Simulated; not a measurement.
# NdP2Ni2, PBE: a self-consistent calculation at fixed positions

Program: an electronic-structure code (development build), plane waves with its own PAW datasets. The cell is strained, with displaced atoms. It was generated, and needn't be a real material.

## Input

Lengths are in Å, energies in eV and positions fractional. Keys for the starting density, mixing and convergence are left out.

```yaml
crystal:
  lattice:
    - [0.001696, 3.91612, 0.000928]
    - [3.927565, 0.001696, 0.001439]
    - [1.962903, 1.957795, -4.716928]
  atoms:
    - { symbol: Nd, position: [0.993188, 0.019443, 0.980194], spin: 3.0 }
    - { symbol: P, position: [0.366396, 0.379255, 0.227463] }
    - { symbol: P, position: [0.632814, 0.639871, 0.751197] }
    - { symbol: Ni, position: [0.748228, 0.261141, 0.515515], spin: 2.0 }
    - { symbol: Ni, position: [0.265699, 0.78287, 0.485554], spin: 2.0 }
kpoints:
  mp_grid: { grid: [5, 5, 4], shift: [0.0, 0.0, 0.5] }
magnetization:
  spin_polarized: true
scf:
  occupations: { method: fermi_dirac }
hamiltonian:
  pseudopotentials: { kind: paw }
  xc: pbe
basis:
  ecutwfc: 420
```

## Result

- Free energy: -20526.6027 eV per cell, -4105.3205 eV per atom (its zero depends on the PAW datasets)
- Energy extrapolated to zero smearing: -20526.5310 eV per cell
- Valence electrons: 60
- k-points at the start of the run: 50
- Spin: collinear
- Total spin moment of the cell: about 3.1 μB

Electrons near each atom are the smooth valence density's integral over a sphere (radii in Å: Nd 1.40, P 1.39, Ni 1.38). The spheres may overlap, only waves up to 11 Å⁻¹ are summed, and the values aren't ionic charges. The spin moments are the program's own, from other spheres that don't overlap.

| Atom | Electrons | Spin moment, μB |
|---|---|---|
| Nd 1 | 11.70 | 3.07 |
| P 2 | 5.00 | -0.02 |
| P 3 | 5.08 | -0.01 |
| Ni 4 | 18.08 | -0.03 |
| Ni 5 | 18.06 | -0.03 |

Long-wave Fourier components of the smooth valence density, as its integral over the cell times exp(-iG·r), in electrons:

| h k l | d, Å | Re | Im |
|---|---|---|---|
| 0 0 1 | 4.718 | -21.3 | 1.39 |
| 0 1 0 | 3.627 | 6.70 | -1.07 |
| 0 1 1 | 3.625 | 5.01 | -0.11 |
| 1 0 0 | 3.618 | 3.17 | 0.42 |
| 1 0 1 | 3.616 | 2.92 | 1.15 |
| 1 1 1 | 2.774 | -17.0 | 5.17 |
| 1 -1 0 | 2.772 | -17.4 | -1.33 |
| 0 1 -1 | 2.456 | 2.15 | -0.83 |
| 0 1 2 | 2.454 | 3.05 | 1.13 |
| 1 0 -1 | 2.453 | 9.87 | -0.64 |
| 1 0 2 | 2.452 | 8.99 | 1.37 |
| 1 1 0 | 2.392 | 27.8 | -4.68 |
| 1 1 2 | 2.391 | 28.5 | -3.71 |
| 1 -1 1 | 2.390 | 28.3 | 3.50 |

This state isn't known to be the ground state. An open f shell has many self-consistent states, and a run often ends in a higher one.
